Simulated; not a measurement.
# Cl10H2, a composed functional: a self-consistent calculation at fixed positions

Program: an electronic-structure code (development build), plane waves with its own PAW datasets. The cell is a known structure type with other elements put in, at an estimated volume. It was generated, and needn't be a real material.

## Input

Lengths are in Å, energies in eV and positions fractional. Keys for the starting density, mixing and convergence are left out.

```yaml
crystal:
  lattice:
    - [3.790699, 5.398298, 0.0]
    - [3.790699, -5.398298, 0.0]
    - [2.111805, 0.0, -7.666858]
  atoms:
    - { symbol: Cl, position: [0.2885, 0.7115, 0.75] }
    - { symbol: Cl, position: [0.7115, 0.2885, 0.25] }
    - { symbol: Cl, position: [0.3818, 0.2544, 0.6635] }
    - { symbol: Cl, position: [0.7456, 0.6182, 0.8365] }
    - { symbol: Cl, position: [0.6182, 0.7456, 0.3365] }
    - { symbol: Cl, position: [0.2544, 0.3818, 0.1635] }
    - { symbol: Cl, position: [0.1234, 0.8654, 0.4376] }
    - { symbol: Cl, position: [0.1346, 0.8766, 0.0624] }
    - { symbol: Cl, position: [0.8766, 0.1346, 0.5624] }
    - { symbol: Cl, position: [0.8654, 0.1234, 0.9376] }
    - { symbol: H, position: [0.0717, 0.9283, 0.75] }
    - { symbol: H, position: [0.9283, 0.0717, 0.25] }
kpoints:
  mp_grid: { grid: [3, 3, 3], shift: [0.5, 0.5, 0.5] }
magnetization:
  spin_polarized: false
scf:
  occupations: { method: fermi_dirac }
  lower_state_search: "off"
hamiltonian:
  pseudopotentials: { kind: paw }
  xc:
    exchange: { pbe: { weight: 1.0, kappa: 0.852, mu: 0.2674 } }
    correlation: pbe
total_charge: -1
basis:
  ecutwfc: 420
```

## Result

- Free energy: -10921.5213 eV per cell, -910.1268 eV per atom (its zero depends on the PAW datasets)
- Energy extrapolated to zero smearing: -10921.1225 eV per cell
- Valence electrons: 73
- k-points at the start of the run: 10
- Spin: not polarised

Electrons near each atom are the smooth valence density's integral over a sphere (radii in Å: Cl 1.28, H 0.66). The spheres may overlap, only waves up to 11 Å⁻¹ are summed, and the values aren't ionic charges.

| Atom | Electrons |
|---|---|
| Cl 1 | 5.91 |
| Cl 2 | 5.91 |
| Cl 3 | 5.94 |
| Cl 4 | 5.94 |
| Cl 5 | 5.94 |
| Cl 6 | 5.94 |
| Cl 7 | 5.91 |
| Cl 8 | 5.91 |
| Cl 9 | 5.91 |
| Cl 10 | 5.91 |
| H 11 | 0.35 |
| H 12 | 0.35 |

Long-wave Fourier components of the smooth valence density, as its integral over the cell times exp(-iG·r), in electrons:

| h k l | d, Å | Re | Im |
|---|---|---|---|
| 0 1 0 | 6.053 | 5.68 | 0.00 |
| 1 0 0 | 6.053 | 5.68 | 0.00 |
| 1 -1 0 | 5.398 | 5.54 | 0.00 |
| 0 1 1 | 5.358 | -5.78 | 0.00 |
| 1 0 1 | 5.358 | 5.78 | 0.00 |
| 1 -1 1 | 4.414 | 1.10 | 0.00 |
| 1 -1 -1 | 4.414 | -1.10 | 0.00 |
| 0 1 -1 | 4.312 | -1.25 | 0.00 |
| 1 0 -1 | 4.312 | 1.25 | 0.00 |
| 0 0 2 | 3.833 | -5.80 | 0.00 |
| 1 1 0 | 3.655 | 15.1 | 0.00 |
| 0 1 2 | 3.618 | -0.55 | 0.00 |
| 1 0 2 | 3.618 | -0.55 | 0.00 |
| 1 -2 0 | 3.229 | -8.44 | 0.00 |

This state isn't known to be the ground state.
